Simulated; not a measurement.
# Pb2CoTeO6, r2SCAN: a self-consistent calculation at fixed positions

Program: an electronic-structure code (development build), plane waves with its own PAW datasets. The cell is strained, with displaced atoms. It was generated, and needn't be a real material.

## Input

Lengths are in Å, energies in eV and positions fractional. Keys for the starting density, mixing and convergence are left out.

```yaml
crystal:
  lattice:
    - [-2.991799, 2.872351, 4.09318]
    - [2.952592, -2.826125, 4.032752]
    - [2.907634, 2.741959, -4.060484]
  atoms:
    - { symbol: Pb, position: [0.241305, 0.746258, 0.494378] }
    - { symbol: Pb, position: [0.765033, 0.285941, 0.517685] }
    - { symbol: Co, position: [0.008828, 0.99929, 0.990479] }
    - { symbol: Te, position: [0.523227, 0.510697, 0.995913] }
    - { symbol: O, position: [0.240669, 0.266215, 0.535723] }
    - { symbol: O, position: [0.283729, 0.750869, 0.01394] }
    - { symbol: O, position: [0.735623, 0.752501, 0.4568] }
    - { symbol: O, position: [0.744682, 0.24057, 0.977322] }
    - { symbol: O, position: [0.264997, 0.24374, 0.01856] }
    - { symbol: O, position: [0.729571, 0.738973, 0.981522] }
kpoints:
  mp_grid: { grid: [4, 4, 5], shift: [0.0, 0.5, 0.0] }
magnetization:
  spin_polarized: false
scf:
  occupations: { method: gaussian, width: 0.0824 }
  lower_state_search: "off"
hamiltonian:
  pseudopotentials: { kind: paw }
  xc: r2scan
basis:
  ecutwfc: 500
```

## Result

- Free energy: -39373.3717 eV per cell, -3937.3372 eV per atom (its zero depends on the PAW datasets)
- Energy extrapolated to zero smearing: -39373.3669 eV per cell
- Valence electrons: 97
- k-points at the start of the run: 40
- Spin: not polarised

Electrons near each atom are the smooth valence density's integral over a sphere (radii in Å: Pb 1.40, Co 1.39, Te 1.40, O 0.95). The spheres may overlap, only waves up to 11 Å⁻¹ are summed, and the values aren't ionic charges.

| Atom | Electrons |
|---|---|
| Pb 1 | 11.71 |
| Pb 2 | 11.72 |
| Co 3 | 16.48 |
| Te 4 | 15.30 |
| O 5 | 5.76 |
| O 6 | 5.70 |
| O 7 | 5.77 |
| O 8 | 5.67 |
| O 9 | 5.63 |
| O 10 | 5.81 |

Long-wave Fourier components of the smooth valence density, as its integral over the cell times exp(-iG·r), in electrons:

| h k l | d, Å | Re | Im |
|---|---|---|---|
| 1 0 -1 | 4.773 | 0.03 | 0.19 |
| 0 1 0 | 4.731 | -0.29 | 1.12 |
| 1 0 0 | 4.642 | 1.49 | 0.92 |
| 0 1 -1 | 4.594 | 1.65 | 0.45 |
| 1 -1 0 | 4.113 | 16.7 | -1.08 |
| 1 1 -1 | 4.063 | 16.3 | -4.42 |
| 0 0 1 | 3.995 | 16.9 | 1.87 |
| 1 -1 -1 | 2.929 | 26.9 | -0.69 |
| 2 0 -1 | 2.912 | 26.1 | -2.34 |
| 0 2 -1 | 2.869 | 25.7 | -6.72 |
| 1 1 0 | 2.851 | 25.6 | -5.43 |
| 1 1 -2 | 2.846 | 26.5 | -6.39 |
| 1 -1 1 | 2.806 | 26.2 | -0.74 |
| 2 -1 -1 | 2.511 | 1.04 | -0.59 |

This state isn't known to be the ground state.
